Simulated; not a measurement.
# SU, PBE: a self-consistent calculation at fixed positions

Program: an electronic-structure code (development build), plane waves with its own PAW datasets. The cell matches entry 1537849 of the Crystallography Open Database, at 1.038 times its volume per atom.

## Input

Lengths are in Å, energies in eV and positions fractional. Keys for the starting density, mixing and convergence are left out.

```yaml
crystal:
  lattice:
    - [0.0, 2.773083, 2.773083]
    - [2.773083, 0.0, 2.773083]
    - [2.773083, 2.773083, 0.0]
  atoms:
    - { symbol: S, position: [0.0, 0.0, 0.0] }
    - { symbol: U, position: [0.5, 0.5, 0.5] }
kpoints:
  mp_grid: { grid: [6, 6, 6], shift: [0.0, 0.0, 0.0] }
magnetization:
  spin_polarized: false
scf:
  occupations: { method: fermi_dirac }
  lower_state_search: "off"
hamiltonian:
  pseudopotentials: { kind: paw }
  xc: pbe
basis:
  ecutwfc: 420
```

## Result

- Free energy: -14995.1877 eV per cell, -7497.5939 eV per atom (its zero depends on the PAW datasets)
- Energy extrapolated to zero smearing: -14995.0560 eV per cell
- Valence electrons: 20
- k-points at the start of the run: 16
- Spin: not polarised

Electrons near each atom are the smooth valence density's integral over a sphere (radii in Å: S 1.32, U 1.40). The spheres may overlap, only waves up to 11 Å⁻¹ are summed, and the values aren't ionic charges.

| Atom | Electrons |
|---|---|
| S 1 | 5.61 |
| U 2 | 10.94 |

Long-wave Fourier components of the smooth valence density, as the integral over the cell of the density times exp(-iG·r), in electrons:

| h k l | d, Å | Re | Im |
|---|---|---|---|
| 1 1 1 | 3.202 | -3.14 | 0.00 |
| 0 1 0 | 3.202 | -3.14 | 0.00 |
| 1 0 0 | 3.202 | -3.14 | 0.00 |
| 0 0 1 | 3.202 | -3.14 | 0.00 |
| 0 1 1 | 2.773 | 6.96 | 0.00 |
| 1 0 1 | 2.773 | 6.96 | 0.00 |
| 1 1 0 | 2.773 | 6.96 | 0.00 |
| 1 2 1 | 1.961 | 2.65 | 0.00 |
| 2 1 1 | 1.961 | 2.65 | 0.00 |
| 0 1 -1 | 1.961 | 2.65 | 0.00 |
| 1 0 -1 | 1.961 | 2.65 | 0.00 |
| 1 1 2 | 1.961 | 2.65 | 0.00 |
| 1 -1 0 | 1.961 | 2.65 | 0.00 |
| 0 2 1 | 1.672 | -0.69 | 0.00 |

This state isn't known to be the ground state.
